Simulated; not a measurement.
# TlCs2F6Hg, a composed functional: a self-consistent calculation at fixed positions

Program: an electronic-structure code (development build), plane waves with its own PAW datasets. The cell is a known structure type with other elements put in, at an estimated volume. It was generated, and needn't be a real material.

## Input

Lengths are in Å, energies in eV and positions fractional. Keys for the starting density, mixing and convergence are left out.

```yaml
crystal:
  lattice:
    - [0.0, 4.888846, 4.888846]
    - [4.888846, 0.0, 4.888846]
    - [4.888846, 4.888846, 0.0]
  atoms:
    - { symbol: Tl, position: [0.5, 0.5, 0.5] }
    - { symbol: Cs, position: [0.25, 0.25, 0.25] }
    - { symbol: Cs, position: [0.75, 0.75, 0.75] }
    - { symbol: F, position: [0.77, 0.23, 0.23] }
    - { symbol: F, position: [0.23, 0.77, 0.23] }
    - { symbol: F, position: [0.23, 0.77, 0.77] }
    - { symbol: F, position: [0.77, 0.23, 0.77] }
    - { symbol: F, position: [0.23, 0.23, 0.77] }
    - { symbol: F, position: [0.77, 0.77, 0.23] }
    - { symbol: Hg, position: [0.0, 0.0, 0.0] }
kpoints:
  mp_grid: { grid: [3, 3, 3], shift: [0.0, 0.0, 0.0] }
magnetization:
  spin_polarized: false
scf:
  occupations: { method: fermi_dirac }
  lower_state_search: "off"
hamiltonian:
  pseudopotentials: { kind: paw }
  xc: { exchange: r2scan, correlation: pbe }
basis:
  ecutwfc: 500
```

## Result

- Free energy: -41516.6391 eV per cell, -4151.6639 eV per atom (its zero depends on the PAW datasets)
- Energy extrapolated to zero smearing: -41516.6050 eV per cell
- Valence electrons: 93
- k-points at the start of the run: 4
- Spin: not polarised

Electrons near each atom are the smooth valence density's integral over a sphere (radii in Å: Tl 1.40, Cs 1.40, F 0.96, Hg 1.40). The spheres may overlap, only waves up to 11 Å⁻¹ are summed, and the values aren't ionic charges.

| Atom | Electrons |
|---|---|
| Tl 1 | 10.99 |
| Cs 2 | 6.67 |
| Cs 3 | 6.67 |
| F 4 | 6.67 |
| F 5 | 6.67 |
| F 6 | 6.67 |
| F 7 | 6.67 |
| F 8 | 6.67 |
| F 9 | 6.67 |
| Hg 10 | 18.38 |

Long-wave Fourier components of the smooth valence density, as its integral over the cell times exp(-iG·r), in electrons:

| h k l | d, Å | Re | Im |
|---|---|---|---|
| 0 0 1 | 5.645 | 11.7 | 0.00 |
| 0 1 0 | 5.645 | 11.7 | 0.00 |
| 1 0 0 | 5.645 | 11.7 | 0.00 |
| 1 1 1 | 5.645 | 11.7 | 0.00 |
| 0 1 1 | 4.889 | 28.2 | 0.00 |
| 1 0 1 | 4.889 | 28.2 | 0.00 |
| 1 1 0 | 4.889 | 28.2 | 0.00 |
| 1 2 1 | 3.457 | 18.2 | 0.00 |
| 2 1 1 | 3.457 | 18.2 | 0.00 |
| 0 1 -1 | 3.457 | 18.2 | 0.00 |
| 1 0 -1 | 3.457 | 18.2 | 0.00 |
| 1 1 2 | 3.457 | 18.2 | 0.00 |
| 1 -1 0 | 3.457 | 18.2 | 0.00 |
| 0 1 2 | 2.948 | 4.18 | 0.00 |

This state isn't known to be the ground state.
